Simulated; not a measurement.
# Mn2VGa, PBEsol +U: a self-consistent calculation at fixed positions

Program: an electronic-structure code (development build), plane waves with its own PAW datasets. The cell is strained, with displaced atoms. It was generated, and needn't be a real material.

## Input

Lengths are in Å, energies in eV and positions fractional. Keys for the starting density, mixing and convergence are left out.

```yaml
crystal:
  lattice:
    - [0.022401, 3.106829, 3.07485]
    - [3.26152, -0.038603, 3.135854]
    - [3.196211, 3.102524, 0.026706]
  atoms:
    - { symbol: Mn, position: [0.18623, 0.269839, 0.269054], spin: 4.5, spin_axis: [0.71753, 0.6965, 0.006] }
    - { symbol: Mn, position: [0.803033, 0.672856, 0.76828], spin: -4.5, spin_axis: [0.71753, 0.6965, 0.006] }
    - { symbol: V, position: [0.526707, 0.44277, 0.571137], spin: 2, spin_axis: [0.71753, 0.6965, 0.006] }
    - { symbol: Ga, position: [0.980232, 0.004416, 0.978458] }
kpoints:
  mp_grid: { grid: [5, 5, 5], shift: [0.0, 0.5, 0.0] }
magnetization:
  noncollinear: true
  spin_orbit: false
scf:
  occupations: { method: gaussian, width: 0.0556 }
hamiltonian:
  pseudopotentials: { kind: paw }
  xc: pbesol
  hubbard:
    projectors: all-electron-ortho-atomic
    sites:
      - { species: Mn, l: d, u_eff: 1.95 }
      - { species: V, l: d, u_eff: 5.16 }
basis:
  ecutwfc: 420
```

## Result

- Free energy: -14359.3218 eV per cell, -3589.8305 eV per atom (its zero depends on the PAW datasets)
- Energy extrapolated to zero smearing: -14359.3202 eV per cell
- Valence electrons: 56
- k-points at the start of the run: 125
- Spin: spinor wavefunctions
- Total spin moment of the cell: about (-3.1, -3.0, 0.0) μB

Electrons near each atom are the smooth valence density's integral over a sphere (radii in Å: Mn 1.40, V 1.40, Ga 1.40). The spheres may overlap, only waves up to 11 Å⁻¹ are summed, and the values aren't ionic charges. The spin moments are the program's own, under a smooth weight round each atom that overlaps its neighbours', so an atom can show some of a neighbour's spin and they needn't add up to the total.

| Atom | Electrons | Spin moment (x, y, z), μB |
|---|---|---|
| Mn 1 | 14.37 | -2.45, -2.38, -0.02 |
| Mn 2 | 14.35 | -2.49, -2.42, -0.02 |
| V 3 | 12.24 | 1.80, 1.75, 0.01 |
| Ga 4 | 12.26 | 0.00, 0.00, 0.00 |

Eigenvalues of the Hubbard occupation matrices (spin and orbital together):

- Mn 1 3d: 0.10 0.17 0.20 0.20 0.21 0.95 0.95 0.95 0.96 0.97
- Mn 2 3d: 0.12 0.15 0.18 0.19 0.21 0.95 0.96 0.96 0.96 0.97
- V 3 3d: 0.04 0.04 0.06 0.07 0.07 0.28 0.69 0.85 0.87 0.88

Long-wave Fourier components of the smooth valence density, as the integral over the cell of the density times exp(-iG·r), in electrons:

| h k l | d, Å | Re | Im |
|---|---|---|---|
| 0 1 0 | 3.692 | -5.73 | -4.91 |
| 1 1 1 | 3.633 | -0.79 | 4.57 |
| 1 0 0 | 3.598 | 8.87 | 3.09 |
| 0 0 1 | 3.593 | 1.33 | 5.42 |
| 0 1 1 | 3.216 | -2.39 | -1.05 |
| 1 0 1 | 3.124 | -3.77 | -0.94 |
| 1 1 0 | 3.091 | -2.92 | -1.96 |
| 1 2 1 | 2.260 | 29.6 | 6.65 |
| 1 -1 0 | 2.256 | 26.0 | -4.02 |
| 1 1 2 | 2.226 | 28.4 | -1.79 |
| 0 1 -1 | 2.209 | 26.8 | 8.03 |
| 1 0 -1 | 2.199 | 28.7 | 3.95 |
| 2 1 1 | 2.185 | 27.4 | 1.91 |
| 0 2 1 | 1.952 | 9.54 | 1.10 |

This state isn't known to be the ground state.
